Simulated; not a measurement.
# O6Ba2Te2, r2SCAN: a self-consistent calculation at fixed positions

Program: an electronic-structure code (development build), plane waves with its own PAW datasets. The cell is a known structure type with other elements put in, at an estimated volume, with no exact symmetry. It was generated, and needn't be a real material.

## Input

Lengths are in Å, energies in eV and positions fractional. Keys for the starting density, mixing and convergence are left out.

```yaml
crystal:
  lattice:
    - [4.54707962, 0.00187766, -0.04271864]
    - [0.00240959, 5.92197581, 0.09408125]
    - [-2.03138977, 0.107072, 6.78324793]
  atoms:
    - { symbol: O, position: [0.183029, 0.017004, 0.332119] }
    - { symbol: O, position: [0.824741, 0.511985, 0.675345] }
    - { symbol: O, position: [0.818446, 0.984258, 0.670946] }
    - { symbol: O, position: [0.178298, 0.487708, 0.308986] }
    - { symbol: O, position: [0.648416, 0.247388, 0.110108] }
    - { symbol: O, position: [0.350841, 0.748362, 0.900054] }
    - { symbol: Ba, position: [0.335234, 0.256595, 0.693917] }
    - { symbol: Ba, position: [0.675354, 0.740792, 0.305314] }
    - { symbol: Te, position: [0.055694, 0.240652, 0.145771] }
    - { symbol: Te, position: [0.917511, 0.740795, 0.840926] }
kpoints:
  mp_grid: { grid: [4, 3, 3], shift: [0.0, 0.5, 0.5] }
magnetization:
  spin_polarized: false
scf:
  occupations: { method: methfessel_paxton, width: 0.0377 }
  lower_state_search: "off"
hamiltonian:
  pseudopotentials: { kind: paw }
  xc: r2scan
basis:
  ecutwfc: 500
```

## Result

- Free energy: -29334.9597 eV per cell, -2933.4960 eV per atom (its zero depends on the PAW datasets)
- Energy extrapolated to zero smearing: -29334.9597 eV per cell
- Valence electrons: 88
- k-points at the start of the run: 19
- Spin: not polarised

Electrons near each atom are the smooth valence density's integral over a sphere (radii in Å: O 0.95, Ba 1.40, Te 1.40). The spheres may overlap, only waves up to 11 Å⁻¹ are summed, and the values aren't ionic charges.

| Atom | Electrons |
|---|---|
| O 1 | 5.79 |
| O 2 | 5.83 |
| O 3 | 5.79 |
| O 4 | 5.76 |
| O 5 | 5.79 |
| O 6 | 5.72 |
| Ba 7 | 7.33 |
| Ba 8 | 7.34 |
| Te 9 | 15.18 |
| Te 10 | 15.14 |

Long-wave Fourier components of the smooth valence density, as the integral over the cell of the density times exp(-iG·r), in electrons:

| h k l | d, Å | Re | Im |
|---|---|---|---|
| 0 0 1 | 6.761 | 9.54 | 0.15 |
| 0 1 0 | 5.920 | -0.68 | -0.05 |
| 0 1 1 | 4.526 | -17.3 | -1.40 |
| 0 1 -1 | 4.385 | 16.1 | 0.27 |
| 1 0 0 | 4.343 | 18.6 | 1.86 |
| 1 0 -1 | 4.275 | 15.8 | 0.38 |
| 1 1 0 | 3.519 | -10.2 | -0.91 |
| 1 -1 0 | 3.485 | 9.92 | 0.02 |
| 1 -1 -1 | 3.483 | -20.9 | 0.83 |
| 1 1 -1 | 3.449 | 20.4 | 1.26 |
| 0 0 2 | 3.381 | -22.2 | -1.23 |
| 1 0 1 | 3.244 | -7.53 | -0.05 |
| 1 0 -2 | 3.159 | -18.1 | 0.00 |
| 0 1 2 | 2.977 | -27.4 | -1.31 |

This state isn't known to be the ground state.
